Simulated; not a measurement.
# Rh4Sb8, a composed functional: a self-consistent calculation at fixed positions

Program: an electronic-structure code (development build), plane waves with its own PAW datasets. The cell is a known structure type with other elements put in, at an estimated volume. It was generated, and needn't be a real material.

## Input

Lengths are in Å, energies in eV and positions fractional. Keys for the starting density, mixing and convergence are left out.

```yaml
crystal:
  lattice:
    - [6.438887, 0.0, 0.0]
    - [0.0, 6.438887, 0.0]
    - [0.0, 0.0, 6.438887]
  atoms:
    - { symbol: Rh, position: [0.0, 0.0, 0.0] }
    - { symbol: Rh, position: [0.5, 0.0, 0.5] }
    - { symbol: Rh, position: [0.5, 0.5, 0.0] }
    - { symbol: Rh, position: [0.0, 0.5, 0.5] }
    - { symbol: Sb, position: [0.39, 0.39, 0.39] }
    - { symbol: Sb, position: [0.11, 0.61, 0.89] }
    - { symbol: Sb, position: [0.89, 0.11, 0.61] }
    - { symbol: Sb, position: [0.61, 0.89, 0.11] }
    - { symbol: Sb, position: [0.61, 0.61, 0.61] }
    - { symbol: Sb, position: [0.89, 0.39, 0.11] }
    - { symbol: Sb, position: [0.11, 0.89, 0.39] }
    - { symbol: Sb, position: [0.39, 0.11, 0.89] }
kpoints:
  mp_grid: { grid: [3, 3, 3], shift: [0.5, 0.5, 0.5] }
magnetization:
  spin_polarized: false
scf:
  occupations: { method: fermi_dirac }
  lower_state_search: "off"
hamiltonian:
  pseudopotentials: { kind: paw }
  xc: { exchange: r2scan, correlation: pbesol }
basis:
  ecutwfc: 500
```

## Result

- Free energy: -77761.4983 eV per cell, -6480.1249 eV per atom (its zero depends on the PAW datasets)
- Energy extrapolated to zero smearing: -77761.3589 eV per cell
- Valence electrons: 188
- k-points at the start of the run: 4
- Spin: not polarised

Electrons near each atom are the smooth valence density's integral over a sphere (radii in Å: Rh 1.40, Sb 1.40). The spheres may overlap, only waves up to 11 Å⁻¹ are summed, and the values aren't ionic charges.

| Atom | Electrons |
|---|---|
| Rh 1 | 16.37 |
| Rh 2 | 16.37 |
| Rh 3 | 16.37 |
| Rh 4 | 16.37 |
| Sb 5 | 13.31 |
| Sb 6 | 13.31 |
| Sb 7 | 13.31 |
| Sb 8 | 13.31 |
| Sb 9 | 13.31 |
| Sb 10 | 13.31 |
| Sb 11 | 13.31 |
| Sb 12 | 13.31 |

Long-wave Fourier components of the smooth valence density, as the integral over the cell of the density times exp(-iG·r), in electrons:

| h k l | d, Å | Re | Im |
|---|---|---|---|
| 1 1 1 | 3.717 | 12.1 | 0.00 |
| 1 1 -1 | 3.717 | 12.1 | 0.00 |
| 1 -1 1 | 3.717 | 12.1 | 0.00 |
| 1 -1 -1 | 3.717 | 12.1 | 0.00 |
| 0 0 2 | 3.219 | 59.6 | 0.00 |
| 0 2 0 | 3.219 | 59.6 | 0.00 |
| 2 0 0 | 3.219 | 59.6 | 0.00 |
| 0 2 1 | 2.880 | 42.9 | 0.00 |
| 0 2 -1 | 2.880 | -42.9 | 0.00 |
| 1 0 2 | 2.880 | 42.9 | 0.00 |
| 1 0 -2 | 2.880 | -42.9 | 0.00 |
| 2 1 0 | 2.880 | 42.9 | 0.00 |
| 2 -1 0 | 2.880 | -42.9 | 0.00 |
| 1 1 2 | 2.629 | -30.4 | 0.00 |

This state isn't known to be the ground state.
